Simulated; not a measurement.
# ZrMn2Sb2, r2SCAN: a self-consistent calculation at fixed positions

Program: an electronic-structure code (development build), plane waves with its own PAW datasets. The cell is a known structure type with other elements put in, at an estimated volume. It was generated, and needn't be a real material.

## Input

Lengths are in Å, energies in eV and positions fractional. Keys for the starting density, mixing and convergence are left out.

```yaml
crystal:
  lattice:
    - [4.397551, 0.0, 0.0]
    - [-2.198776, 3.808394, 0.0]
    - [0.0, 0.0, 7.234273]
  atoms:
    - { symbol: Zr, position: [0.0, 0.0, 0.0] }
    - { symbol: Mn, position: [0.3333, 0.6667, 0.62] }
    - { symbol: Mn, position: [0.6667, 0.3333, 0.38] }
    - { symbol: Sb, position: [0.3333, 0.6667, 0.26] }
    - { symbol: Sb, position: [0.6667, 0.3333, 0.74] }
kpoints:
  mp_grid: { grid: [5, 5, 3], shift: [0.0, 0.0, 0.0] }
magnetization:
  spin_polarized: false
scf:
  occupations: { method: fermi_dirac, width: 0.0467 }
  lower_state_search: "off"
hamiltonian:
  pseudopotentials: { kind: paw }
  xc: r2scan
basis:
  ecutwfc: 500
```

## Result

- Free energy: -24997.8932 eV per cell, -4999.5786 eV per atom (its zero depends on the PAW datasets)
- Energy extrapolated to zero smearing: -24997.8500 eV per cell
- Valence electrons: 72
- k-points at the start of the run: 24
- Spin: not polarised

Electrons near each atom are the smooth valence density's integral over a sphere (radii in Å: Zr 1.40, Mn 1.40, Sb 1.40). The spheres may overlap, only waves up to 11 Å⁻¹ are summed, and the values aren't ionic charges.

| Atom | Electrons |
|---|---|
| Zr 1 | 9.69 |
| Mn 2 | 14.29 |
| Mn 3 | 14.29 |
| Sb 4 | 13.27 |
| Sb 5 | 13.27 |

Long-wave Fourier components of the smooth valence density, as its integral over the cell times exp(-iG·r), in electrons:

| h k l | d, Å | Re | Im |
|---|---|---|---|
| 0 0 1 | 7.234 | -11.8 | 0.00 |
| 0 1 0 | 3.808 | -15.0 | 0.00 |
| 1 0 0 | 3.808 | -15.0 | 0.00 |
| 1 -1 0 | 3.808 | -15.0 | 0.00 |
| 0 0 2 | 3.617 | -11.8 | 0.00 |
| 0 1 1 | 3.370 | 18.8 | 0.00 |
| 0 1 -1 | 3.370 | 11.6 | 0.00 |
| 1 0 1 | 3.370 | 11.6 | 0.00 |
| 1 0 -1 | 3.370 | 18.8 | 0.00 |
| 1 -1 1 | 3.370 | 18.8 | 0.00 |
| 1 -1 -1 | 3.370 | 11.6 | 0.00 |
| 0 1 2 | 2.623 | 26.7 | 0.00 |
| 0 1 -2 | 2.623 | -2.53 | 0.00 |
| 1 0 2 | 2.623 | -2.53 | 0.00 |

This state isn't known to be the ground state.
